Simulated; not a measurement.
# AgFeO2, PBE +U: a self-consistent calculation at fixed positions

Program: an electronic-structure code (development build), plane waves with its own PAW datasets. The cell is a crystal's, with a point defect. It was generated, and needn't be a real material.

## Input

Lengths are in Å, energies in eV and positions fractional. Keys for the starting density, mixing and convergence are left out.

```yaml
crystal:
  lattice:
    - [3.096329, 0.028721, 0.031537]
    - [-1.523291, 2.666624, 0.022366]
    - [-1.475571, 0.969081, 6.09319]
  atoms:
    - { symbol: Ag, position: [0.987726, 0.003955, 0.9943] }
    - { symbol: Fe, position: [0.097668, 0.854983, 0.349721] }
    - { symbol: O, position: [0.885301, 0.087576, 0.662816] }
    - { symbol: O, position: [0.488782, 0.528177, 0.492146] }
kpoints:
  mp_grid: { grid: [7, 7, 3], shift: [0.5, 0.5, 0.5] }
magnetization:
  spin_polarized: true
scf:
  occupations: { method: cold, width: 0.1855 }
hamiltonian:
  pseudopotentials: { kind: paw }
  xc: pbe
  hubbard:
    projectors: atomic
    sites: [{ species: Fe, l: d, u: 2.44, j: 0.89 }]
basis:
  ecutwfc: 420
```

## Result

- Free energy: -13197.3974 eV per cell, -3299.3493 eV per atom (its zero depends on the PAW datasets)
- Energy extrapolated to zero smearing: -13197.3981 eV per cell
- Valence electrons: 47
- k-points at the start of the run: 74
- Spin: collinear
- Total spin moment of the cell: about 2.5 μB

Electrons near each atom are the smooth valence density's integral over a sphere (radii in Å: Ag 1.40, Fe 1.40, O 0.95). The spheres may overlap, only waves up to 11 Å⁻¹ are summed, and the values aren't ionic charges. The spin moments are the program's own, from other spheres that don't overlap.

| Atom | Electrons | Spin moment, μB |
|---|---|---|
| Ag 1 | 18.30 | 0.05 |
| Fe 2 | 16.00 | 2.88 |
| O 3 | 5.40 | -0.68 |
| O 4 | 5.57 | -0.01 |

Eigenvalues of the Hubbard occupation matrices (spin up; spin down):

- Fe 2 3d: 0.95 0.95 0.96 0.99 1.00; 0.12 0.14 0.41 0.46 0.68

Long-wave Fourier components of the smooth valence density, as its integral over the cell times exp(-iG·r), in electrons:

| h k l | d, Å | Re | Im |
|---|---|---|---|
| 0 0 1 | 6.093 | 0.06 | -6.60 |
| 0 0 2 | 3.047 | 11.4 | 8.10 |
| 1 0 0 | 2.685 | 19.1 | -2.85 |
| 0 1 0 | 2.641 | 17.2 | 6.64 |
| 1 -1 -1 | 2.631 | 18.2 | 3.55 |
| 0 1 1 | 2.592 | 18.0 | -6.39 |
| 1 0 -1 | 2.569 | 15.5 | 7.03 |
| 1 -1 0 | 2.556 | 16.3 | -4.57 |
| 1 0 1 | 2.359 | 1.15 | -0.56 |
| 1 -1 -2 | 2.296 | 0.82 | 2.82 |
| 0 1 -1 | 2.283 | 0.71 | -2.58 |
| 0 1 2 | 2.192 | -5.45 | 1.92 |
| 1 -1 1 | 2.154 | -4.57 | 4.37 |
| 1 0 -2 | 2.140 | -4.30 | -3.91 |

This state isn't known to be the ground state.
